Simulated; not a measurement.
# Pa, PBE: a self-consistent calculation at fixed positions

Program: an electronic-structure code (development build), plane waves with its own PAW datasets. The cell matches entry 1537782 of the Crystallography Open Database, at 0.980 times its volume per atom.

## Input

Lengths are in Å, energies in eV and positions fractional. Keys for the starting density, mixing and convergence are left out.

```yaml
crystal:
  lattice:
    - [-1.956658, 1.956658, 1.611015]
    - [1.956658, -1.956658, 1.611015]
    - [1.956658, 1.956658, -1.611015]
  atoms:
    - { symbol: Pa, position: [0.0, 0.0, 0.0] }
kpoints:
  mp_grid: { grid: [7, 7, 6], shift: [0.5, 0.5, 0.5] }
magnetization:
  spin_polarized: false
scf:
  occupations: { method: fermi_dirac }
  lower_state_search: "off"
hamiltonian:
  pseudopotentials: { kind: paw }
  xc: pbe
basis:
  ecutwfc: 420
```

## Result

- Free energy: -13647.8181 eV per cell, -13647.8181 eV per atom (its zero depends on the PAW datasets)
- Energy extrapolated to zero smearing: -13647.7723 eV per cell
- Valence electrons: 13
- k-points at the start of the run: 84
- Spin: not polarised

Electrons near each atom are the smooth valence density's integral over a sphere (radii in Å: Pa 1.40). The spheres may overlap, only waves up to 11 Å⁻¹ are summed, and the values aren't ionic charges.

| Atom | Electrons |
|---|---|
| Pa 1 | 10.04 |

Long-wave Fourier components of the smooth valence density, as its integral over the cell times exp(-iG·r), in electrons:

| h k l | d, Å | Re | Im |
|---|---|---|---|
| 0 0 1 | 2.767 | 3.98 | 0.00 |
| 1 -1 0 | 2.767 | 3.96 | 0.00 |
| 0 1 0 | 2.487 | 3.08 | 0.00 |
| 0 1 -1 | 2.487 | 3.08 | 0.00 |
| 1 0 0 | 2.487 | 3.08 | 0.00 |
| 1 0 -1 | 2.487 | 3.08 | 0.00 |
| 1 -1 1 | 1.957 | 1.45 | 0.00 |
| 1 -1 -1 | 1.957 | 1.45 | 0.00 |
| 1 1 -1 | 1.611 | 0.54 | 0.00 |
| 2 -1 0 | 1.538 | 0.34 | 0.00 |
| 2 -1 -1 | 1.538 | 0.34 | 0.00 |
| 0 1 1 | 1.538 | 0.34 | 0.00 |
| 0 1 -2 | 1.538 | 0.34 | 0.00 |
| 1 0 1 | 1.538 | 0.34 | 0.00 |

This state isn't known to be the ground state.
